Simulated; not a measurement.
# Tl18Y6, r2SCAN: a self-consistent calculation at fixed positions

Program: an electronic-structure code (development build), plane waves with its own PAW datasets. The cell is a slab in vacuum. It was generated, and needn't be a real material.

## Input

Lengths are in Å, energies in eV and positions fractional. Keys for the starting density, mixing and convergence are left out.

```yaml
crystal:
  lattice:
    - [4.67855, 0.0, 0.0]
    - [0.04358, 4.68438, 0.0]
    - [0.0, 0.0, 42.34405978]
  atoms:
    - { symbol: Tl, position: [0.550968, 0.534177, 0.20073654] }
    - { symbol: Tl, position: [0.436031, 0.522581, 0.31321019] }
    - { symbol: Tl, position: [0.55464, 0.466356, 0.41906401] }
    - { symbol: Tl, position: [0.507555, 0.520145, 0.52926092] }
    - { symbol: Tl, position: [0.509665, 0.513214, 0.63916382] }
    - { symbol: Tl, position: [0.493662, 0.518207, 0.74982838] }
    - { symbol: Tl, position: [0.981937, 0.494936, 0.25994746] }
    - { symbol: Tl, position: [0.962387, 0.49126, 0.36757362] }
    - { symbol: Tl, position: [0.033434, 0.473028, 0.47216779] }
    - { symbol: Tl, position: [0.957821, 0.493731, 0.58901668] }
    - { symbol: Tl, position: [0.937714, 0.436505, 0.70138834] }
    - { symbol: Tl, position: [0.98017, 0.531924, 0.7969077] }
    - { symbol: Tl, position: [0.563118, 0.988289, 0.25231789] }
    - { symbol: Tl, position: [0.457539, 0.973373, 0.36211881] }
    - { symbol: Tl, position: [0.498962, 0.957595, 0.47762444] }
    - { symbol: Tl, position: [0.436361, 0.993822, 0.58797754] }
    - { symbol: Tl, position: [0.524615, 0.990303, 0.69338116] }
    - { symbol: Tl, position: [0.501631, 0.960604, 0.79926346] }
    - { symbol: "Y", position: [0.009234, 0.01265, 0.20112335] }
    - { symbol: "Y", position: [0.006648, 0.012797, 0.31184488] }
    - { symbol: "Y", position: [0.066514, 0.99238, 0.41561307] }
    - { symbol: "Y", position: [0.961431, 0.989131, 0.53634197] }
    - { symbol: "Y", position: [0.942406, 0.007054, 0.63977572] }
    - { symbol: "Y", position: [0.956644, 0.018108, 0.74890225] }
kpoints:
  mp_grid: { grid: [4, 4, 1], shift: [0.0, 0.0, 0.0] }
magnetization:
  spin_polarized: false
scf:
  occupations: { method: fermi_dirac, width: 0.0146 }
  lower_state_search: "off"
hamiltonian:
  pseudopotentials: { kind: paw }
  xc: r2scan
efield:
  axis: 3
  dipole_correction: true
basis:
  ecutwfc: 500
```

## Result

- Free energy: -229415.4694 eV per cell, -9558.9779 eV per atom (its zero depends on the PAW datasets)
- Energy extrapolated to zero smearing: -229415.4642 eV per cell
- Valence electrons: 300
- k-points at the start of the run: 10
- Spin: not polarised

Electrons near each atom are the smooth valence density's integral over a sphere (radii in Å: Tl 1.40, Y 1.40). The spheres may overlap, only waves up to 11 Å⁻¹ are summed, and the values aren't ionic charges.

| Atom | Electrons |
|---|---|
| Tl 1 | 11.36 |
| Tl 2 | 11.41 |
| Tl 3 | 11.39 |
| Tl 4 | 11.38 |
| Tl 5 | 11.41 |
| Tl 6 | 11.48 |
| Tl 7 | 11.39 |
| Tl 8 | 11.44 |
| Tl 9 | 11.34 |
| Tl 10 | 11.43 |
| Tl 11 | 11.47 |
| Tl 12 | 11.37 |
| Tl 13 | 11.41 |
| Tl 14 | 11.47 |
| Tl 15 | 11.36 |
| Tl 16 | 11.42 |
| Tl 17 | 11.43 |
| Tl 18 | 11.35 |
| Y 19 | 8.74 |
| Y 20 | 8.86 |
| Y 21 | 8.85 |
| Y 22 | 8.81 |
| Y 23 | 8.87 |
| Y 24 | 8.95 |

Long-wave Fourier components of the smooth valence density, as its integral over the cell times exp(-iG·r), in electrons:

| h k l | d, Å | Re | Im |
|---|---|---|---|
| 0 0 1 | 42.344 | -128 | 3.92 |
| 0 0 2 | 21.172 | -64.5 | 1.81 |
| 0 0 3 | 14.115 | 9.09 | -3.63 |
| 0 0 4 | 10.586 | 33.4 | -3.83 |
| 0 0 5 | 8.469 | 27.3 | 4.96 |
| 0 0 6 | 7.057 | -11.4 | 1.63 |
| 0 0 7 | 6.049 | -24.7 | -3.79 |
| 0 0 8 | 5.293 | -6.79 | 5.56 |
| 0 0 9 | 4.705 | 4.13 | -10.1 |
| 0 1 0 | 4.684 | -11.9 | 6.54 |
| 1 0 0 | 4.678 | -12.3 | 13.8 |
| 0 1 1 | 4.656 | 6.20 | 1.81 |
| 0 1 -1 | 4.656 | 4.91 | -1.31 |
| 1 0 1 | 4.650 | -1.74 | -1.79 |

This state isn't known to be the ground state.
